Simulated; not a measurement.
# Dy2La2Ti2Te8, r2SCAN: a self-consistent calculation at fixed positions

Program: an electronic-structure code (development build), plane waves with its own PAW datasets. The cell is a known structure type with other elements put in, at an estimated volume. It was generated, and needn't be a real material.

## Input

Lengths are in Å, energies in eV and positions fractional. Keys for the starting density, mixing and convergence are left out.

```yaml
crystal:
  lattice:
    - [5.005915, 0.0, 0.0]
    - [0.0, 5.005915, 0.0]
    - [0.0, 0.0, 16.036369]
  atoms:
    - { symbol: Dy, position: [0.0, 0.0, 0.0] }
    - { symbol: Dy, position: [0.5, 0.5, 0.0] }
    - { symbol: La, position: [0.0, 0.5, 0.3802] }
    - { symbol: La, position: [0.5, 0.0, 0.6198] }
    - { symbol: Ti, position: [0.0, 0.5, 0.795] }
    - { symbol: Ti, position: [0.5, 0.0, 0.205] }
    - { symbol: Te, position: [0.0, 0.0, 0.757] }
    - { symbol: Te, position: [0.5, 0.5, 0.757] }
    - { symbol: Te, position: [0.5, 0.5, 0.243] }
    - { symbol: Te, position: [0.0, 0.0, 0.243] }
    - { symbol: Te, position: [0.0, 0.5, 0.582] }
    - { symbol: Te, position: [0.5, 0.0, 0.418] }
    - { symbol: Te, position: [0.0, 0.5, 0.941] }
    - { symbol: Te, position: [0.5, 0.0, 0.059] }
kpoints:
  mp_grid: { grid: [4, 4, 2], shift: [0.0, 0.0, 0.5] }
magnetization:
  spin_polarized: false
scf:
  occupations: { method: fermi_dirac }
  lower_state_search: standard
hamiltonian:
  pseudopotentials: { kind: paw }
  xc: r2scan
basis:
  ecutwfc: 500
```

## Result

- Free energy: -94733.5461 eV per cell, -6766.6819 eV per atom (its zero depends on the PAW datasets)
- Energy extrapolated to zero smearing: -94733.1562 eV per cell
- Valence electrons: 214
- k-points at the start of the run: 16 (the crystal's symmetry wasn't imposed)
- Spin: not polarised

Electrons near each atom are the smooth valence density's integral over a sphere (radii in Å: Dy 1.40, La 1.40, Ti 1.40, Te 1.40). The spheres may overlap, only waves up to 11 Å⁻¹ are summed, and the values aren't ionic charges.

| Atom | Electrons |
|---|---|
| Dy 1 | 18.30 |
| Dy 2 | 18.30 |
| La 3 | 8.09 |
| La 4 | 8.09 |
| Ti 5 | 11.34 |
| Ti 6 | 11.34 |
| Te 7 | 14.36 |
| Te 8 | 14.36 |
| Te 9 | 14.36 |
| Te 10 | 14.36 |
| Te 11 | 14.18 |
| Te 12 | 14.18 |
| Te 13 | 14.79 |
| Te 14 | 14.79 |

Long-wave Fourier components of the smooth valence density, as its integral over the cell times exp(-iG·r), in electrons:

| h k l | d, Å | Re | Im |
|---|---|---|---|
| 0 0 1 | 16.036 | 35.0 | -0.01 |
| 0 0 2 | 8.018 | -2.22 | -0.01 |
| 0 0 3 | 5.346 | 32.4 | 0.00 |
| 0 1 1 | 4.779 | 0.00 | -30.6 |
| 0 1 -1 | 4.779 | 0.00 | 30.6 |
| 1 0 1 | 4.779 | 0.00 | 30.6 |
| 1 0 -1 | 4.779 | 0.00 | -30.6 |
| 0 1 2 | 4.246 | 0.00 | -17.7 |
| 0 1 -2 | 4.246 | 0.00 | 17.7 |
| 1 0 2 | 4.246 | 0.00 | 17.7 |
| 1 0 -2 | 4.246 | 0.00 | -17.7 |
| 0 0 4 | 4.009 | 63.4 | 0.01 |
| 0 1 3 | 3.654 | 0.01 | -22.8 |
| 0 1 -3 | 3.654 | 0.01 | 22.8 |

This state isn't known to be the ground state.
